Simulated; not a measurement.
# S2TlCo2, PBE0: a self-consistent calculation at fixed positions

Program: an electronic-structure code (development build), plane waves with its own PAW datasets. The cell matches entry 1524706 of the Crystallography Open Database, at 1.031 times its volume per atom.

## Input

Lengths are in Å, energies in eV and positions fractional. Keys for the starting density, mixing and convergence are left out.

```yaml
crystal:
  lattice:
    - [0.0, 3.778962, 0.0]
    - [3.778962, 0.0, 0.0]
    - [1.889481, 1.889481, -6.543736]
  atoms:
    - { symbol: S, position: [0.3474, 0.3474, 0.3052], spin: 0.0 }
    - { symbol: S, position: [0.6526, 0.6526, 0.6948], spin: 0.0 }
    - { symbol: Tl, position: [0.0, 0.0, 0.0], spin: 0.0 }
    - { symbol: Co, position: [0.75, 0.25, 0.5], spin: 3.0 }
    - { symbol: Co, position: [0.25, 0.75, 0.5], spin: 3.0 }
kpoints:
  mp_grid: { grid: [5, 5, 3], shift: [0, 0, 0] }
magnetization:
  spin_polarized: true
scf:
  occupations: { method: gaussian, width: 0.0422 }
hamiltonian:
  pseudopotentials: { kind: paw }
  xc: pbe0
basis:
  ecutwfc: 420
```

## Result

- Free energy: -23501.0943 eV per cell, -4700.2189 eV per atom (its zero depends on the PAW datasets)
- Energy extrapolated to zero smearing: -23501.0941 eV per cell
- Valence electrons: 59
- k-points at the start of the run: 24
- Spin: collinear
- Total spin moment of the cell: about 5.0 μB

Electrons near each atom are the smooth valence density's integral over a sphere (radii in Å: S 1.32, Tl 1.40, Co 1.39). The spheres may overlap, only waves up to 11 Å⁻¹ are summed, and the values aren't ionic charges. The spin moments are the program's own, from other spheres that don't overlap.

| Atom | Electrons | Spin moment, μB |
|---|---|---|
| S 1 | 5.59 | 0.15 |
| S 2 | 5.59 | 0.15 |
| Tl 3 | 11.16 | 0.00 |
| Co 4 | 16.87 | 2.28 |
| Co 5 | 16.87 | 2.29 |

Long-wave Fourier components of the smooth valence density, as its integral over the cell times exp(-iG·r), in electrons:

| h k l | d, Å | Re | Im |
|---|---|---|---|
| 0 0 1 | 6.544 | -23.9 | 0.00 |
| 0 1 0 | 3.631 | 4.21 | -0.01 |
| 0 1 1 | 3.631 | 4.21 | 0.00 |
| 1 0 0 | 3.631 | 4.21 | 0.01 |
| 1 0 1 | 3.631 | 4.21 | 0.00 |
| 0 0 2 | 3.272 | 29.0 | 0.00 |
| 0 1 2 | 2.856 | 11.2 | 0.00 |
| 0 1 -1 | 2.856 | 11.2 | 0.00 |
| 1 0 2 | 2.856 | 11.2 | 0.00 |
| 1 0 -1 | 2.856 | 11.2 | 0.00 |
| 1 1 1 | 2.672 | -13.2 | 0.00 |
| 1 -1 0 | 2.672 | -13.2 | 0.00 |
| 1 1 0 | 2.474 | 26.8 | 0.00 |
| 1 1 2 | 2.474 | 26.8 | -0.01 |

This state isn't known to be the ground state. A hybrid can settle in a wrong state on a partly filled d or f shell, so these values are doubtful.
